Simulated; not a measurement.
# Ba3V2O8, PBE +U: a self-consistent calculation at fixed positions

Program: an electronic-structure code (development build), plane waves with its own PAW datasets. The cell is strained, with displaced atoms. It was generated, and needn't be a real material.

## Input

Lengths are in Å, energies in eV and positions fractional. Keys for the starting density, mixing and convergence are left out.

```yaml
crystal:
  lattice:
    - [2.93727978, 1.70365023, 7.20750329]
    - [-2.93178974, 1.70029885, 7.20605515]
    - [-0.00015736, -3.42910048, 7.21269424]
  atoms:
    - { symbol: Ba, position: [0.99319633, 0.01416846, 0.9880373], spin: 0.0 }
    - { symbol: Ba, position: [0.79190681, 0.79194853, 0.80199166], spin: 0.0 }
    - { symbol: Ba, position: [0.22226475, 0.20713284, 0.18716125], spin: 0.0 }
    - { symbol: V, position: [0.60203277, 0.60749651, 0.56807788], spin: 2.0 }
    - { symbol: V, position: [0.402804, 0.4016839, 0.40600848], spin: 2.0 }
    - { symbol: O, position: [0.66882188, 0.68118685, 0.65978536], spin: 0.0 }
    - { symbol: O, position: [0.32758094, 0.34241989, 0.31843623], spin: 0.0 }
    - { symbol: O, position: [0.74243402, 0.24595782, 0.7102444], spin: 0.0 }
    - { symbol: O, position: [0.74004054, 0.71201175, 0.25138322], spin: 0.0 }
    - { symbol: O, position: [0.27842872, 0.69974294, 0.71405475], spin: 0.0 }
    - { symbol: O, position: [0.27507227, 0.748852, 0.27659794], spin: 0.0 }
    - { symbol: O, position: [0.74167933, 0.28218032, 0.27290864], spin: 0.0 }
    - { symbol: O, position: [0.2805344, 0.26153556, 0.74885872], spin: 0.0 }
kpoints:
  mp_grid: { grid: [4, 4, 4], shift: [0.0, 0.5, 0.0] }
magnetization:
  spin_polarized: true
scf:
  occupations: { method: fermi_dirac, width: 0.038 }
hamiltonian:
  pseudopotentials: { kind: paw }
  xc: pbe
  hubbard:
    projectors: all-electron-ortho-atomic
    sites: [{ species: V, l: d, u_eff: 1.16 }]
basis:
  ecutwfc: 420
```

## Result

- Free energy: -28227.1907 eV per cell, -2171.3224 eV per atom (its zero depends on the PAW datasets)
- Energy extrapolated to zero smearing: -28227.1907 eV per cell
- Valence electrons: 104
- k-points at the start of the run: 32
- Spin: collinear, with every site's spin moment under 0.01 μB

Electrons near each atom are the smooth valence density's integral over a sphere (radii in Å: Ba 1.40, V 1.40, O 0.95). The spheres may overlap, only waves up to 11 Å⁻¹ are summed, and the values aren't ionic charges.

| Atom | Electrons |
|---|---|
| Ba 1 | 7.33 |
| Ba 2 | 7.33 |
| Ba 3 | 7.33 |
| V 4 | 15.55 |
| V 5 | 15.23 |
| O 6 | 5.71 |
| O 7 | 5.80 |
| O 8 | 5.66 |
| O 9 | 5.84 |
| O 10 | 5.77 |
| O 11 | 5.68 |
| O 12 | 5.71 |
| O 13 | 5.71 |

Long-wave Fourier components of the smooth valence density, as its integral over the cell times exp(-iG·r), in electrons:

| h k l | d, Å | Re | Im |
|---|---|---|---|
| 1 1 1 | 7.209 | 1.97 | 0.32 |
| 0 0 1 | 4.995 | -17.2 | -1.33 |
| 1 0 0 | 4.960 | -17.1 | 0.61 |
| 0 1 0 | 4.955 | -16.9 | -0.01 |
| 1 1 0 | 4.631 | 6.88 | -0.43 |
| 0 1 1 | 4.612 | 10.4 | 0.56 |
| 1 0 1 | 4.610 | 9.94 | 0.05 |
| 1 1 2 | 3.726 | -16.1 | -2.08 |
| 2 1 1 | 3.708 | -17.4 | 0.39 |
| 1 2 1 | 3.704 | -17.3 | -1.62 |
| 2 2 2 | 3.604 | -25.6 | -1.77 |
| 2 2 1 | 3.303 | 20.2 | -0.03 |
| 2 1 2 | 3.299 | 21.4 | 1.69 |
| 1 2 2 | 3.299 | 21.1 | 2.01 |

This state isn't known to be the ground state.
